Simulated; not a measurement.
# O6Ti2Co2, PBE +U: a self-consistent calculation at fixed positions

Program: an electronic-structure code (development build), plane waves with its own PAW datasets. The cell matches entry 1535275 of the Crystallography Open Database, at 1.026 times its volume per atom.

## Input

Lengths are in Å, energies in eV and positions fractional. Keys for the starting density, mixing and convergence are left out.

```yaml
crystal:
  lattice:
    - [5.53383202, 0.0, 0.0]
    - [3.18751145, 4.5236101, 0.0]
    - [3.18751145, 1.65331049, 4.21065506]
  atoms:
    - { symbol: O, position: [0.49, 0.87, 0.28] }
    - { symbol: O, position: [0.28, 0.49, 0.87] }
    - { symbol: O, position: [0.87, 0.28, 0.49] }
    - { symbol: O, position: [0.51, 0.13, 0.72] }
    - { symbol: O, position: [0.72, 0.51, 0.13] }
    - { symbol: O, position: [0.13, 0.72, 0.51] }
    - { symbol: Ti, position: [0.151, 0.151, 0.151], spin: 1.0 }
    - { symbol: Ti, position: [0.849, 0.849, 0.849], spin: -1.0 }
    - { symbol: Co, position: [0.35, 0.35, 0.35], spin: 3.0 }
    - { symbol: Co, position: [0.65, 0.65, 0.65], spin: -3.0 }
kpoints:
  mp_grid: { grid: [4, 4, 4], shift: [0.0, 0.0, 0.0] }
magnetization:
  spin_polarized: true
scf:
  occupations: { method: fermi_dirac }
hamiltonian:
  pseudopotentials: { kind: paw }
  xc: pbe
  hubbard:
    projectors: all-electron-ortho-atomic
    sites:
      - { species: Co, l: d, u_eff: 6.88 }
      - { species: Ti, l: d, u_eff: 4.57 }
basis:
  ecutwfc: 420
```

## Result

- Free energy: -18640.5887 eV per cell, -1864.0589 eV per atom (its zero depends on the PAW datasets)
- Energy extrapolated to zero smearing: -18640.5883 eV per cell
- Valence electrons: 94
- k-points at the start of the run: 36 (the crystal's symmetry wasn't imposed)
- Spin: collinear
- Total spin moment of the cell: about 0.0 μB

Electrons near each atom are the smooth valence density's integral over a sphere (radii in Å: O 0.95, Ti 1.40, Co 1.39). The spheres may overlap, only waves up to 11 Å⁻¹ are summed, and the values aren't ionic charges. The spin moments are the program's own, from other spheres that don't overlap.

| Atom | Electrons | Spin moment, μB |
|---|---|---|
| O 1 | 5.78 | 0.00 |
| O 2 | 5.78 | 0.00 |
| O 3 | 5.78 | 0.00 |
| O 4 | 5.78 | 0.00 |
| O 5 | 5.78 | 0.00 |
| O 6 | 5.78 | 0.00 |
| Ti 7 | 12.34 | -0.01 |
| Ti 8 | 12.34 | 0.01 |
| Co 9 | 16.10 | 2.61 |
| Co 10 | 16.10 | -2.61 |

Long-wave Fourier components of the smooth valence density, as its integral over the cell times exp(-iG·r), in electrons:

| h k l | d, Å | Re | Im |
|---|---|---|---|
| 1 1 1 | 4.687 | -10.7 | 0.00 |
| 1 0 0 | 4.211 | -11.7 | 0.00 |
| 0 0 1 | 4.211 | -11.7 | 0.00 |
| 0 1 0 | 4.211 | -11.7 | 0.00 |
| 0 1 1 | 3.738 | -13.2 | 0.00 |
| 1 1 0 | 3.738 | -13.2 | 0.00 |
| 1 0 1 | 3.738 | -13.2 | 0.00 |
| 2 1 1 | 2.750 | -24.9 | 0.00 |
| 1 1 2 | 2.750 | -25.0 | 0.00 |
| 1 2 1 | 2.750 | -24.9 | 0.00 |
| 1 0 -1 | 2.548 | 24.6 | 0.00 |
| 1 -1 0 | 2.548 | 24.5 | 0.00 |
| 0 1 -1 | 2.548 | 24.6 | 0.00 |
| 1 2 2 | 2.372 | 3.48 | 0.00 |

This state isn't known to be the ground state.
